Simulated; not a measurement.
# Sn2Ti6, r2SCAN: a self-consistent calculation at fixed positions

Program: an electronic-structure code (development build), plane waves with its own PAW datasets. The cell is a known structure type with other elements put in, at an estimated volume. It was generated, and needn't be a real material.

## Input

Lengths are in Å, energies in eV and positions fractional. Keys for the starting density, mixing and convergence are left out.

```yaml
crystal:
  lattice:
    - [5.090233, 0.0, 0.0]
    - [0.0, 5.090233, 0.0]
    - [0.0, 0.0, 5.090233]
  atoms:
    - { symbol: Sn, position: [0.0, 0.0, 0.0] }
    - { symbol: Sn, position: [0.5, 0.5, 0.5] }
    - { symbol: Ti, position: [0.25, 0.0, 0.5] }
    - { symbol: Ti, position: [0.5, 0.75, 0.0] }
    - { symbol: Ti, position: [0.75, 0.0, 0.5] }
    - { symbol: Ti, position: [0.5, 0.25, 0.0] }
    - { symbol: Ti, position: [0.0, 0.5, 0.75] }
    - { symbol: Ti, position: [0.0, 0.5, 0.25] }
kpoints:
  mp_grid: { grid: [4, 4, 4], shift: [0.5, 0.5, 0.5] }
magnetization:
  spin_polarized: false
scf:
  occupations: { method: fermi_dirac }
  lower_state_search: "off"
hamiltonian:
  pseudopotentials: { kind: paw }
  xc: r2scan
basis:
  ecutwfc: 500
```

## Result

- Free energy: -27105.9036 eV per cell, -3388.2380 eV per atom (its zero depends on the PAW datasets)
- Energy extrapolated to zero smearing: -27105.7303 eV per cell
- Valence electrons: 100
- k-points at the start of the run: 4
- Spin: not polarised

Electrons near each atom are the smooth valence density's integral over a sphere (radii in Å: Sn 1.40, Ti 1.40). The spheres may overlap, only waves up to 11 Å⁻¹ are summed, and the values aren't ionic charges.

| Atom | Electrons |
|---|---|
| Sn 1 | 12.74 |
| Sn 2 | 12.74 |
| Ti 3 | 11.07 |
| Ti 4 | 11.07 |
| Ti 5 | 11.07 |
| Ti 6 | 11.07 |
| Ti 7 | 11.07 |
| Ti 8 | 11.07 |

Long-wave Fourier components of the smooth valence density, as the integral over the cell of the density times exp(-iG·r), in electrons:

| h k l | d, Å | Re | Im |
|---|---|---|---|
| 0 1 1 | 3.599 | 2.13 | 0.00 |
| 0 1 -1 | 3.599 | 2.13 | 0.00 |
| 1 0 1 | 3.599 | 2.13 | 0.00 |
| 1 0 -1 | 3.599 | 2.13 | 0.00 |
| 1 1 0 | 3.599 | 2.13 | 0.00 |
| 1 -1 0 | 3.599 | 2.13 | 0.00 |
| 0 0 2 | 2.545 | 26.7 | 0.00 |
| 0 2 0 | 2.545 | 26.7 | 0.00 |
| 2 0 0 | 2.545 | 26.7 | 0.00 |
| 0 1 2 | 2.276 | 22.3 | 0.00 |
| 0 1 -2 | 2.276 | 22.3 | 0.00 |
| 0 2 1 | 2.276 | -22.3 | 0.00 |
| 0 2 -1 | 2.276 | -22.3 | 0.00 |
| 1 0 2 | 2.276 | -22.3 | 0.00 |

This state isn't known to be the ground state.
